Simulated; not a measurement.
# Ir4Mo4, PBE: a self-consistent calculation at fixed positions

Program: an electronic-structure code (development build), plane waves with its own PAW datasets. The cell is a slab in vacuum. It was generated, and needn't be a real material.

## Input

Lengths are in Å, energies in eV and positions fractional. Keys for the starting density, mixing and convergence are left out.

```yaml
crystal:
  lattice:
    - [4.41959, 0.0, 0.0]
    - [0.000454, -4.792656, 0.0]
    - [0.0, 0.0, 21.29227268]
  atoms:
    - { symbol: Ir, position: [0.18229, 0.682329, 0.4613841] }
    - { symbol: Ir, position: [0.172007, 0.689313, 0.59181267] }
    - { symbol: Ir, position: [0.730798, 0.318914, 0.47469454] }
    - { symbol: Ir, position: [0.719161, 0.340486, 0.60079414] }
    - { symbol: Mo, position: [0.22955, 0.196657, 0.39920586] }
    - { symbol: Mo, position: [0.268545, 0.175918, 0.5327624] }
    - { symbol: Mo, position: [0.761928, 0.831273, 0.40174438] }
    - { symbol: Mo, position: [0.726077, 0.836454, 0.52026078] }
kpoints:
  mp_grid: { grid: [4, 4, 1], shift: [0.5, 0.5, 0.0] }
magnetization:
  spin_polarized: false
scf:
  occupations: { method: gaussian, width: 0.0219 }
  lower_state_search: "off"
hamiltonian:
  pseudopotentials: { kind: paw }
  xc: pbe
efield:
  axis: 3
  dipole_correction: true
basis:
  ecutwfc: 420
```

## Result

- Free energy: -67557.2669 eV per cell, -8444.6584 eV per atom (its zero depends on the PAW datasets)
- Energy extrapolated to zero smearing: -67557.2659 eV per cell
- Valence electrons: 124
- k-points at the start of the run: 8
- Spin: not polarised

Electrons near each atom are the smooth valence density's integral over a sphere (radii in Å: Ir 1.40, Mo 1.40). The spheres may overlap, only waves up to 11 Å⁻¹ are summed, and the values aren't ionic charges.

| Atom | Electrons |
|---|---|
| Ir 1 | 16.32 |
| Ir 2 | 15.88 |
| Ir 3 | 16.31 |
| Ir 4 | 15.82 |
| Mo 5 | 12.50 |
| Mo 6 | 12.88 |
| Mo 7 | 12.77 |
| Mo 8 | 13.09 |

Long-wave Fourier components of the smooth valence density, as its integral over the cell times exp(-iG·r), in electrons:

| h k l | d, Å | Re | Im |
|---|---|---|---|
| 0 0 1 | 21.292 | -110 | 0.85 |
| 0 0 2 | 10.646 | 74.6 | -1.17 |
| 0 0 3 | 7.097 | -32.0 | 0.49 |
| 0 0 4 | 5.323 | -2.19 | 1.35 |
| 0 1 0 | 4.793 | -4.19 | 0.02 |
| 0 1 1 | 4.676 | 4.64 | -8.54 |
| 0 1 -1 | 4.676 | 2.46 | 7.84 |
| 1 0 0 | 4.420 | 6.86 | 2.42 |
| 0 1 2 | 4.370 | -3.74 | 12.7 |
| 0 1 -2 | 4.370 | 0.04 | -10.7 |
| 1 0 1 | 4.327 | -7.12 | -3.11 |
| 1 0 -1 | 4.327 | -4.42 | -1.27 |
| 0 0 5 | 4.258 | 18.8 | -3.94 |
| 1 0 2 | 4.082 | 4.54 | 3.44 |

This state isn't known to be the ground state.
